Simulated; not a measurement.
# Cr3O8KOs, LDA: a self-consistent calculation at fixed positions

Program: an electronic-structure code (development build), plane waves with its own PAW datasets. The cell is a crystal's, with a point defect. It was generated, and needn't be a real material.

## Input

Lengths are in Å, energies in eV and positions fractional. Keys for the starting density, mixing and convergence are left out.

```yaml
crystal:
  lattice:
    - [4.296039, 2.7145, -0.025919]
    - [4.32774, -2.764166, -0.043186]
    - [0.732376, -0.027921, -7.790968]
  atoms:
    - { symbol: Cr, position: [0.635697, 0.603157, 0.71231] }
    - { symbol: Cr, position: [0.378107, 0.382654, 0.269175] }
    - { symbol: O, position: [0.199773, 0.232876, 0.456866] }
    - { symbol: O, position: [0.780387, 0.791557, 0.542881] }
    - { symbol: Cr, position: [2.7e-05, 0.001651, 0.510497] }
    - { symbol: K, position: [0.994467, 0.014334, 0.996502] }
    - { symbol: O, position: [0.279179, 0.736065, 0.691396] }
    - { symbol: O, position: [0.218089, 0.731273, 0.323044] }
    - { symbol: O, position: [0.715337, 0.261407, 0.322681] }
    - { symbol: O, position: [0.806049, 0.252479, 0.662694] }
    - { symbol: O, position: [0.665994, 0.711392, 0.891393] }
    - { symbol: O, position: [0.303, 0.302796, 0.095685] }
    - { symbol: Os, position: [0.161449, 0.488332, 0.758915] }
kpoints:
  mp_grid: { grid: [4, 4, 3], shift: [0.5, 0.5, 0.0] }
magnetization:
  spin_polarized: false
scf:
  occupations: { method: fermi_dirac }
  lower_state_search: "off"
hamiltonian:
  pseudopotentials: { kind: paw }
  xc: lda
basis:
  ecutwfc: 420
```

## Result

- Free energy: -27018.3189 eV per cell, -2078.3322 eV per atom (its zero depends on the PAW datasets)
- Energy extrapolated to zero smearing: -27018.1372 eV per cell
- Valence electrons: 115
- k-points at the start of the run: 24
- Spin: not polarised

Electrons near each atom are the smooth valence density's integral over a sphere (radii in Å: Cr 1.40, O 0.95, K 1.40, Os 1.40). The spheres may overlap, only waves up to 11 Å⁻¹ are summed, and the values aren't ionic charges.

| Atom | Electrons |
|---|---|
| Cr 1 | 16.54 |
| Cr 2 | 16.28 |
| O 3 | 5.55 |
| O 4 | 5.59 |
| Cr 5 | 14.71 |
| K 6 | 7.85 |
| O 7 | 6.11 |
| O 8 | 5.65 |
| O 9 | 5.68 |
| O 10 | 5.77 |
| O 11 | 5.67 |
| O 12 | 5.71 |
| Os 13 | 15.40 |

Long-wave Fourier components of the smooth valence density, as its integral over the cell times exp(-iG·r), in electrons:

| h k l | d, Å | Re | Im |
|---|---|---|---|
| 0 0 1 | 7.785 | -20.8 | 15.5 |
| 0 1 0 | 4.640 | -14.3 | -2.42 |
| 1 0 0 | 4.595 | 7.87 | -9.87 |
| 1 1 0 | 4.290 | 14.8 | 8.87 |
| 0 1 1 | 4.096 | -27.4 | -10.6 |
| 1 0 1 | 4.045 | -21.3 | 4.71 |
| 1 1 1 | 3.929 | 7.70 | -4.52 |
| 0 0 2 | 3.892 | -14.9 | -1.74 |
| 0 1 -1 | 3.885 | 15.6 | 9.74 |
| 1 0 -1 | 3.874 | 5.25 | -10.0 |
| 1 1 -1 | 3.605 | -28.6 | 6.90 |
| 0 1 2 | 3.074 | 37.8 | -1.60 |
| 1 0 2 | 3.045 | 25.5 | 7.71 |
| 1 1 2 | 3.040 | -4.04 | -9.56 |

This state isn't known to be the ground state.
